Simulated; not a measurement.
# CoO3Hf2, PBE +U: a self-consistent calculation at fixed positions

Program: an electronic-structure code (development build), plane waves with its own PAW datasets. The cell is a known structure type with other elements put in, then strained and with its atoms displaced. It was generated, and needn't be a real material.

## Input

Lengths are in Å, energies in eV and positions fractional. Keys for the starting density, mixing and convergence are left out.

```yaml
crystal:
  lattice:
    - [2.264653, 2.121812, 0.000423]
    - [2.275924, -2.133765, 0.076298]
    - [1.271834, 0.174887, -10.397779]
  atoms:
    - { symbol: Co, position: [0.725651, 0.667037, 0.501346] }
    - { symbol: O, position: [0.2092, 0.172078, 0.499387] }
    - { symbol: O, position: [0.803367, 0.855648, 0.32979] }
    - { symbol: Hf, position: [0.324259, 0.326537, 0.275103] }
    - { symbol: Hf, position: [0.1311, 0.106174, 0.722002] }
    - { symbol: O, position: [0.751187, 0.726795, 0.662955] }
kpoints:
  mp_grid: { grid: [6, 6, 2], shift: [0.5, 0.5, 0.5] }
magnetization:
  spin_polarized: true
scf:
  occupations: { method: fermi_dirac }
hamiltonian:
  pseudopotentials: { kind: paw }
  xc: pbe
  hubbard:
    projectors: all-electron-ortho-atomic
    sites:
      - { species: Co, l: d, u_eff: 3.23 }
      - { species: O, l: p, u_eff: 0.0 }
    v: [{ species: [Co, O], l: [d, p], v: 0.68, r_cut: 2.068 }]
basis:
  ecutwfc: 420
```

## Result

- Free energy: -38268.4208 eV per cell, -6378.0701 eV per atom (its zero depends on the PAW datasets)
- Energy extrapolated to zero smearing: -38268.3554 eV per cell
- Valence electrons: 87
- k-points at the start of the run: 36
- Spin: collinear
- Total spin moment of the cell: about 1.4 μB

Electrons near each atom are the smooth valence density's integral over a sphere (radii in Å: Co 1.39, O 0.95, Hf 1.40). The spheres may overlap, only waves up to 11 Å⁻¹ are summed, and the values aren't ionic charges. The spin moments are the program's own, from other spheres that don't overlap.

| Atom | Electrons | Spin moment, μB |
|---|---|---|
| Co 1 | 17.56 | 1.97 |
| O 2 | 5.69 | 0.15 |
| O 3 | 5.78 | 0.01 |
| Hf 4 | 24.02 | -0.16 |
| Hf 5 | 24.31 | -0.08 |
| O 6 | 5.94 | 0.02 |

Long-wave Fourier components of the smooth valence density, as its integral over the cell times exp(-iG·r), in electrons:

| h k l | d, Å | Re | Im |
|---|---|---|---|
| 0 0 1 | 10.413 | -36.4 | -0.10 |
| 0 0 2 | 5.207 | -26.6 | -1.19 |
| 0 0 3 | 3.471 | 9.57 | 1.45 |
| 0 1 0 | 3.111 | 3.69 | -11.5 |
| 1 0 0 | 3.082 | 4.82 | -11.7 |
| 1 0 1 | 3.037 | -3.82 | 10.4 |
| 0 1 1 | 3.019 | -3.44 | 11.8 |
| 0 1 -1 | 2.943 | 7.34 | -24.5 |
| 1 0 -1 | 2.881 | 2.14 | -25.0 |
| 1 0 2 | 2.773 | -3.96 | 23.8 |
| 0 1 2 | 2.727 | -7.78 | 22.1 |
| 0 1 -2 | 2.617 | -11.8 | 29.3 |
| 0 0 4 | 2.603 | 36.5 | 0.20 |
| 1 0 -2 | 2.546 | -5.70 | 32.2 |

This state isn't known to be the ground state.
